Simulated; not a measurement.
# Tb4Ga4, PBE: a self-consistent calculation at fixed positions

Program: an electronic-structure code (development build), plane waves with its own PAW datasets. The cell matches entry 1523362 of the Crystallography Open Database, at 0.996 times its volume per atom.

## Input

Lengths are in Å, energies in eV and positions fractional. Keys for the starting density, mixing and convergence are left out.

```yaml
crystal:
  lattice:
    - [4.3246504, 0.0, 0.0]
    - [2.1623252, -5.44326667, -4.08494692]
    - [2.1623252, 5.44326667, -4.08494692]
  atoms:
    - { symbol: Tb, position: [0.125, 0.734, 0.016], spin: 6.0 }
    - { symbol: Tb, position: [0.625, 0.234, 0.516], spin: 6.0 }
    - { symbol: Tb, position: [0.375, 0.766, 0.484], spin: 6.0 }
    - { symbol: Tb, position: [0.875, 0.266, 0.984], spin: 6.0 }
    - { symbol: Ga, position: [0.125, 0.449, 0.301] }
    - { symbol: Ga, position: [0.625, 0.949, 0.801] }
    - { symbol: Ga, position: [0.375, 0.051, 0.199] }
    - { symbol: Ga, position: [0.875, 0.551, 0.699] }
kpoints:
  mp_grid: { grid: [5, 3, 3], shift: [0.5, 0.5, 0.5] }
magnetization:
  spin_polarized: true
scf:
  occupations: { method: cold, width: 0.0167 }
hamiltonian:
  pseudopotentials: { kind: paw }
  xc: pbe
basis:
  ecutwfc: 420
```

## Result

- Free energy: -54911.6886 eV per cell, -6863.9611 eV per atom (its zero depends on the PAW datasets)
- Energy extrapolated to zero smearing: -54911.6885 eV per cell
- Valence electrons: 128
- k-points at the start of the run: 16
- Spin: collinear
- Total spin moment of the cell: about 25.0 μB

Electrons near each atom are the smooth valence density's integral over a sphere (radii in Å: Tb 1.40, Ga 1.40). The spheres may overlap, only waves up to 11 Å⁻¹ are summed, and the values aren't ionic charges. The spin moments are the program's own, from other spheres that don't overlap.

| Atom | Electrons | Spin moment, μB |
|---|---|---|
| Tb 1 | 16.74 | 5.97 |
| Tb 2 | 16.74 | 5.97 |
| Tb 3 | 16.74 | 5.97 |
| Tb 4 | 16.74 | 5.97 |
| Ga 5 | 12.23 | -0.01 |
| Ga 6 | 12.23 | -0.01 |
| Ga 7 | 12.23 | -0.01 |
| Ga 8 | 12.23 | -0.01 |

Long-wave Fourier components of the smooth valence density, as its integral over the cell times exp(-iG·r), in electrons:

| h k l | d, Å | Re | Im |
|---|---|---|---|
| 0 1 -1 | 5.443 | 14.9 | 0.00 |
| 1 0 1 | 4.019 | -2.18 | 0.00 |
| 1 1 0 | 4.019 | -2.18 | 0.00 |
| 0 0 2 | 3.267 | 17.2 | 0.00 |
| 0 2 0 | 3.267 | -17.2 | 0.00 |
| 1 0 -1 | 2.865 | 50.2 | 0.00 |
| 1 1 2 | 2.865 | 50.2 | 0.00 |
| 1 2 1 | 2.865 | -50.2 | 0.00 |
| 1 -1 0 | 2.865 | -50.2 | 0.00 |
| 1 2 -1 | 2.780 | -44.3 | 0.00 |
| 1 -1 2 | 2.780 | -44.3 | 0.00 |
| 0 2 -2 | 2.722 | -49.2 | 0.00 |
| 1 0 3 | 2.298 | 46.8 | 0.00 |
| 1 1 -2 | 2.298 | 46.8 | 0.00 |

This state isn't known to be the ground state. An open f shell has many self-consistent states, and a run often ends in a higher one.
